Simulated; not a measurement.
# F6Zn2Mn2, r2SCAN: a self-consistent calculation at fixed positions

Program: an electronic-structure code (development build), plane waves with its own PAW datasets. The cell is a known structure type with other elements put in, at an estimated volume. It was generated, and needn't be a real material.

## Input

Lengths are in Å, energies in eV and positions fractional. Keys for the starting density, mixing and convergence are left out.

```yaml
crystal:
  lattice:
    - [7.62232053, 0.0, 0.0]
    - [0.0, 3.81116026, 0.0]
    - [0.0, 0.0, 3.81116026]
  atoms:
    - { symbol: F, position: [0.25, 0.0, 0.0] }
    - { symbol: F, position: [0.75, 0.0, 0.0] }
    - { symbol: F, position: [0.0, 0.5, 0.0] }
    - { symbol: F, position: [0.5, 0.5, 0.0] }
    - { symbol: F, position: [0.0, 0.0, 0.5] }
    - { symbol: F, position: [0.5, 0.0, 0.5] }
    - { symbol: Zn, position: [0.25, 0.5, 0.5] }
    - { symbol: Zn, position: [0.75, 0.5, 0.5] }
    - { symbol: Mn, position: [0.0, 0.0, 0.0] }
    - { symbol: Mn, position: [0.5, 0.0, 0.0] }
kpoints:
  mp_grid: { grid: [3, 5, 5], shift: [0.0, 0.0, 0.0] }
magnetization:
  spin_polarized: true
scf:
  occupations: { method: fermi_dirac }
hamiltonian:
  pseudopotentials: { kind: paw }
  xc: r2scan
basis:
  ecutwfc: 500
```

## Result

- Free energy: -19319.0136 eV per cell, -1931.9014 eV per atom (its zero depends on the PAW datasets)
- Energy extrapolated to zero smearing: -19318.9659 eV per cell
- Valence electrons: 96
- k-points at the start of the run: 12
- Spin: collinear
- Total spin moment of the cell: about -10.4 μB

Electrons near each atom are the smooth valence density's integral over a sphere (radii in Å: F 0.96, Zn 1.40, Mn 1.40). The spheres may overlap, only waves up to 11 Å⁻¹ are summed, and the values aren't ionic charges. The spin moments are the program's own, from other spheres that don't overlap.

| Atom | Electrons | Spin moment, μB |
|---|---|---|
| F 1 | 6.83 | -0.12 |
| F 2 | 6.83 | -0.12 |
| F 3 | 6.83 | -0.11 |
| F 4 | 6.83 | -0.11 |
| F 5 | 6.83 | -0.11 |
| F 6 | 6.83 | -0.11 |
| Zn 7 | 10.87 | -0.29 |
| Zn 8 | 10.87 | -0.29 |
| Mn 9 | 15.46 | -3.75 |
| Mn 10 | 15.46 | -3.75 |

Long-wave Fourier components of the smooth valence density, as its integral over the cell times exp(-iG·r), in electrons:

| h k l | d, Å | Re | Im |
|---|---|---|---|
| 2 0 0 | 3.811 | 16.3 | 0.00 |
| 0 0 1 | 3.811 | 16.3 | 0.00 |
| 0 1 0 | 3.811 | 16.3 | 0.00 |
| 2 0 1 | 2.695 | 24.9 | 0.00 |
| 2 0 -1 | 2.695 | 24.9 | 0.00 |
| 2 1 0 | 2.695 | 24.9 | 0.00 |
| 2 -1 0 | 2.695 | 24.9 | 0.00 |
| 0 1 1 | 2.695 | 24.9 | 0.00 |
| 0 1 -1 | 2.695 | 24.9 | 0.00 |
| 2 1 1 | 2.200 | -23.8 | 0.00 |
| 2 1 -1 | 2.200 | -23.8 | 0.00 |
| 2 -1 1 | 2.200 | -23.8 | 0.00 |
| 2 -1 -1 | 2.200 | -23.8 | 0.00 |
| 4 0 0 | 1.906 | 49.8 | 0.00 |

This state isn't known to be the ground state.
